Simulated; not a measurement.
# Fe, PBE0: a self-consistent calculation at fixed positions

Program: an electronic-structure code (development build), plane waves with its own PAW datasets. The system is an isolated atom, molecule or cluster in a periodic box.

## Input

Lengths are in Å, energies in eV and positions fractional. Keys for the starting density, mixing and convergence are left out.

```yaml
crystal:
  lattice:
    - [9.475478, 0.0, 0.0]
    - [0.0, 9.959603, 0.0]
    - [0.0, 0.0, 9.842956]
  atoms:
    - { symbol: Fe, position: [0.5, 0.5, 0.5], spin: 4.0 }
kpoints:
  mp_grid: { grid: [1, 1, 1], shift: [0, 0, 0] }
magnetization:
  spin_polarized: true
scf:
  occupations: { method: fermi_dirac }
hamiltonian:
  pseudopotentials: { kind: paw }
  xc: pbe0
basis:
  ecutwfc: 420
```

## Result

- Free energy: -4475.8255 eV per cell, -4475.8255 eV per atom (its zero depends on the PAW datasets)
- Energy extrapolated to zero smearing: -4475.8255 eV per cell
- Valence electrons: 16
- k-points at the start of the run: 1
- Spin: collinear
- Total spin moment of the cell: about 4.0 μB

Electrons near each atom are the smooth valence density's integral over a sphere (radii in Å: Fe 1.40). The spheres may overlap, only waves up to 11 Å⁻¹ are summed, and the values aren't ionic charges. The spin moments are the program's own, from other spheres that don't overlap.

| Atom | Electrons | Spin moment, μB |
|---|---|---|
| Fe 1 | 14.60 | 4.00 |

Long-wave Fourier components of the smooth valence density, as its integral over the cell times exp(-iG·r), in electrons:

| h k l | d, Å | Re | Im |
|---|---|---|---|
| 0 1 0 | 9.960 | -15.3 | 0.00 |
| 0 0 1 | 9.843 | -15.3 | 0.00 |
| 1 0 0 | 9.476 | -15.3 | 0.00 |
| 0 1 1 | 7.001 | 14.7 | 0.00 |
| 0 1 -1 | 7.001 | 14.7 | 0.00 |
| 1 1 0 | 6.865 | 14.7 | 0.00 |
| 1 -1 0 | 6.865 | 14.7 | 0.00 |
| 1 0 1 | 6.826 | 14.7 | 0.00 |
| 1 0 -1 | 6.826 | 14.7 | 0.00 |
| 1 1 1 | 5.631 | -14.1 | 0.00 |
| 1 1 -1 | 5.631 | -14.1 | 0.00 |
| 1 -1 1 | 5.631 | -14.1 | 0.00 |
| 1 -1 -1 | 5.631 | -14.1 | 0.00 |
| 0 2 0 | 4.980 | 13.7 | 0.00 |

This state isn't known to be the ground state.
